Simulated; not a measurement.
# Ba2Ti2O6, a composed functional: a self-consistent calculation at fixed positions

Program: an electronic-structure code (development build), plane waves with its own PAW datasets. The cell is a slab in vacuum. It was generated, and needn't be a real material.

## Input

Lengths are in Å, energies in eV and positions fractional. Keys for the starting density, mixing and convergence are left out.

```yaml
crystal:
  lattice:
    - [4.082137, 0.0, 0.0]
    - [0.035626, -5.787863, 0.0]
    - [0.0, 0.0, 21.41459968]
  atoms:
    - { symbol: Ba, position: [0.517867, 0.096682, 0.45921931] }
    - { symbol: Ba, position: [0.506639, 0.623936, 0.60177848] }
    - { symbol: Ti, position: [0.982279, 0.644633, 0.47634777] }
    - { symbol: Ti, position: [0.020471, 0.131513, 0.60307453] }
    - { symbol: O, position: [0.529832, 0.611991, 0.47014501] }
    - { symbol: O, position: [0.458258, 0.090736, 0.60284277] }
    - { symbol: O, position: [0.929203, 0.38214, 0.40489755] }
    - { symbol: O, position: [0.065489, 0.917615, 0.53418567] }
    - { symbol: O, position: [0.970555, 0.842931, 0.39692547] }
    - { symbol: O, position: [0.03231, 0.388464, 0.5407972] }
kpoints:
  mp_grid: { grid: [5, 3, 1], shift: [0.0, 0.5, 0.0] }
magnetization:
  spin_polarized: false
scf:
  occupations: { method: fermi_dirac }
  lower_state_search: "off"
hamiltonian:
  pseudopotentials: { kind: paw }
  xc: { exchange: r2scan, correlation: pbe }
efield:
  axis: 3
  dipole_correction: true
basis:
  ecutwfc: 500
```

## Result

- Free energy: -20353.6304 eV per cell, -2035.3630 eV per atom (its zero depends on the PAW datasets)
- Energy extrapolated to zero smearing: -20353.4767 eV per cell
- Valence electrons: 80
- k-points at the start of the run: 8
- Spin: not polarised

Electrons near each atom are the smooth valence density's integral over a sphere (radii in Å: Ba 1.40, Ti 1.40, O 0.95). The spheres may overlap, only waves up to 11 Å⁻¹ are summed, and the values aren't ionic charges.

| Atom | Electrons |
|---|---|
| Ba 1 | 7.37 |
| Ba 2 | 7.39 |
| Ti 3 | 11.42 |
| Ti 4 | 11.47 |
| O 5 | 5.69 |
| O 6 | 5.73 |
| O 7 | 5.40 |
| O 8 | 5.74 |
| O 9 | 5.44 |
| O 10 | 5.70 |

Long-wave Fourier components of the smooth valence density, as its integral over the cell times exp(-iG·r), in electrons:

| h k l | d, Å | Re | Im |
|---|---|---|---|
| 0 0 1 | 21.415 | -70.3 | 6.85 |
| 0 0 2 | 10.707 | 45.7 | -9.27 |
| 0 0 3 | 7.138 | -17.0 | 6.02 |
| 0 1 0 | 5.788 | 1.39 | 2.10 |
| 0 1 1 | 5.587 | 5.18 | 1.77 |
| 0 1 -1 | 5.587 | -5.37 | -7.68 |
| 0 0 4 | 5.354 | -5.13 | 0.78 |
| 0 1 2 | 5.092 | -11.9 | -2.66 |
| 0 1 -2 | 5.092 | 5.49 | 13.0 |
| 0 1 3 | 4.496 | 16.1 | 0.50 |
| 0 1 -3 | 4.496 | -2.28 | -16.3 |
| 0 0 5 | 4.283 | 14.8 | -7.64 |
| 1 0 0 | 4.082 | 16.1 | 0.32 |
| 1 0 1 | 4.010 | -10.1 | -3.61 |

This state isn't known to be the ground state.
